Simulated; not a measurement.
# Mn2Br2O6, r2SCAN: a self-consistent calculation at fixed positions

Program: an electronic-structure code (development build), plane waves with its own PAW datasets. The cell is a known structure type with other elements put in, at an estimated volume. It was generated, and needn't be a real material.

## Input

Lengths are in Å, energies in eV and positions fractional. Keys for the starting density, mixing and convergence are left out.

```yaml
crystal:
  lattice:
    - [2.67269117, 4.62923145, 0.0]
    - [-2.67269117, 4.62923145, 0.0]
    - [-2.67269117, 1.54307378, 5.80597581]
  atoms:
    - { symbol: Mn, position: [0.0, 0.0, 0.0] }
    - { symbol: Mn, position: [0.5, 0.0, 0.5] }
    - { symbol: Br, position: [0.25, 0.5, 0.75] }
    - { symbol: Br, position: [0.75, 0.5, 0.25] }
    - { symbol: O, position: [0.5267, 0.2233, 0.75] }
    - { symbol: O, position: [0.25, 0.7767, 0.75] }
    - { symbol: O, position: [0.9733, 0.5, 0.75] }
    - { symbol: O, position: [0.4733, 0.7767, 0.25] }
    - { symbol: O, position: [0.75, 0.2233, 0.25] }
    - { symbol: O, position: [0.0267, 0.5, 0.25] }
kpoints:
  mp_grid: { grid: [4, 5, 3], shift: [0.0, 0.0, 0.0] }
magnetization:
  spin_polarized: false
scf:
  occupations: { method: gaussian, width: 0.0504 }
  lower_state_search: "off"
hamiltonian:
  pseudopotentials: { kind: paw }
  xc: r2scan
basis:
  ecutwfc: 500
```

## Result

- Free energy: -16768.8503 eV per cell, -1676.8850 eV per atom (its zero depends on the PAW datasets)
- Energy extrapolated to zero smearing: -16768.8360 eV per cell
- Valence electrons: 80
- k-points at the start of the run: 31
- Spin: not polarised

Electrons near each atom are the smooth valence density's integral over a sphere (radii in Å: Mn 1.40, Br 1.40, O 0.95). The spheres may overlap, only waves up to 11 Å⁻¹ are summed, and the values aren't ionic charges.

| Atom | Electrons |
|---|---|
| Mn 1 | 13.79 |
| Mn 2 | 13.79 |
| Br 3 | 11.02 |
| Br 4 | 11.02 |
| O 5 | 6.00 |
| O 6 | 6.00 |
| O 7 | 5.99 |
| O 8 | 6.00 |
| O 9 | 6.00 |
| O 10 | 5.99 |

Long-wave Fourier components of the smooth valence density, as its integral over the cell times exp(-iG·r), in electrons:

| h k l | d, Å | Re | Im |
|---|---|---|---|
| 1 0 -1 | 4.088 | 9.28 | 0.00 |
| 1 1 1 | 4.088 | 9.28 | 0.00 |
| 0 1 0 | 4.088 | 9.28 | 0.00 |
| 0 1 2 | 3.172 | 32.9 | 0.00 |
| 1 0 1 | 3.172 | 32.9 | 0.00 |
| 1 1 -1 | 3.172 | 32.9 | 0.00 |
| 0 0 2 | 2.903 | -9.91 | 0.00 |
| 1 -1 -1 | 2.673 | 13.0 | 0.00 |
| 1 2 1 | 2.673 | 13.0 | 0.00 |
| 2 1 0 | 2.673 | 13.0 | 0.00 |
| 1 -1 0 | 2.428 | -17.5 | 0.00 |
| 1 -1 -2 | 2.428 | 17.5 | 0.00 |
| 1 2 2 | 2.428 | -17.5 | 0.00 |
| 1 2 0 | 2.428 | 17.5 | 0.00 |

This state isn't known to be the ground state.
